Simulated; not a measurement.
# F8Nb2Ga2, a composed functional: a self-consistent calculation at fixed positions

Program: an electronic-structure code (development build), plane waves with its own PAW datasets. The cell is a known structure type with other elements put in, then strained and with its atoms displaced. It was generated, and needn't be a real material.

## Input

Lengths are in Å, energies in eV and positions fractional. Keys for the starting density, mixing and convergence are left out.

```yaml
crystal:
  lattice:
    - [0.000982, 3.928409, -0.002184]
    - [6.562231, -1.962566, 0.00433]
    - [2.104596, 0.004152, -6.523299]
  atoms:
    - { symbol: F, position: [0.108261, 0.269674, 0.482729] }
    - { symbol: F, position: [0.861109, 0.73312, 0.520785] }
    - { symbol: F, position: [0.270691, 0.517872, 0.860797] }
    - { symbol: F, position: [0.725608, 0.482381, 0.140992] }
    - { symbol: Nb, position: [0.102494, 0.204249, 0.774611] }
    - { symbol: Nb, position: [0.888743, 0.802038, 0.224421] }
    - { symbol: F, position: [0.377282, 0.730207, 0.199454] }
    - { symbol: F, position: [0.662053, 0.273134, 0.80841] }
    - { symbol: F, position: [0.072332, 0.105173, 0.141819] }
    - { symbol: F, position: [0.970756, 0.898329, 0.86315] }
    - { symbol: Ga, position: [0.204649, 0.401633, 0.179604] }
    - { symbol: Ga, position: [0.810059, 0.614589, 0.818078] }
kpoints:
  mp_grid: { grid: [5, 3, 3], shift: [0.5, 0.0, 0.5] }
magnetization:
  spin_polarized: false
scf:
  occupations: { method: gaussian, width: 0.0229 }
  lower_state_search: "off"
hamiltonian:
  pseudopotentials: { kind: paw }
  xc: { exchange: r2scan, correlation: pbe }
basis:
  ecutwfc: 500
```

## Result

- Free energy: -23179.4857 eV per cell, -1931.6238 eV per atom (its zero depends on the PAW datasets)
- Energy extrapolated to zero smearing: -23179.4849 eV per cell
- Valence electrons: 108
- k-points at the start of the run: 23
- Spin: not polarised

Electrons near each atom are the smooth valence density's integral over a sphere (radii in Å: F 0.96, Nb 1.40, Ga 1.40). The spheres may overlap, only waves up to 11 Å⁻¹ are summed, and the values aren't ionic charges.

| Atom | Electrons |
|---|---|
| F 1 | 6.82 |
| F 2 | 6.83 |
| F 3 | 6.83 |
| F 4 | 6.83 |
| Nb 5 | 11.87 |
| Nb 6 | 11.87 |
| F 7 | 6.85 |
| F 8 | 6.84 |
| F 9 | 6.86 |
| F 10 | 6.86 |
| Ga 11 | 12.44 |
| Ga 12 | 12.44 |

Long-wave Fourier components of the smooth valence density, as its integral over the cell times exp(-iG·r), in electrons:

| h k l | d, Å | Re | Im |
|---|---|---|---|
| 0 0 1 | 6.524 | 21.5 | -0.06 |
| 0 1 0 | 6.247 | -17.6 | 0.73 |
| 0 1 1 | 5.417 | 2.81 | 0.17 |
| 0 1 -1 | 3.948 | -14.4 | -0.06 |
| 1 0 0 | 3.748 | 30.2 | 0.33 |
| 1 -1 0 | 3.747 | 31.0 | 1.03 |
| 1 0 1 | 3.389 | -10.5 | 1.11 |
| 1 -1 -1 | 3.385 | -8.87 | 0.19 |
| 0 1 2 | 3.342 | 3.05 | -0.16 |
| 0 0 2 | 3.262 | -28.0 | 0.04 |
| 0 2 1 | 3.229 | 32.2 | -1.81 |
| 1 -1 1 | 3.129 | 12.8 | -2.62 |
| 1 0 -1 | 3.127 | 10.2 | -3.65 |
| 0 2 0 | 3.123 | -15.2 | 0.39 |

This state isn't known to be the ground state.
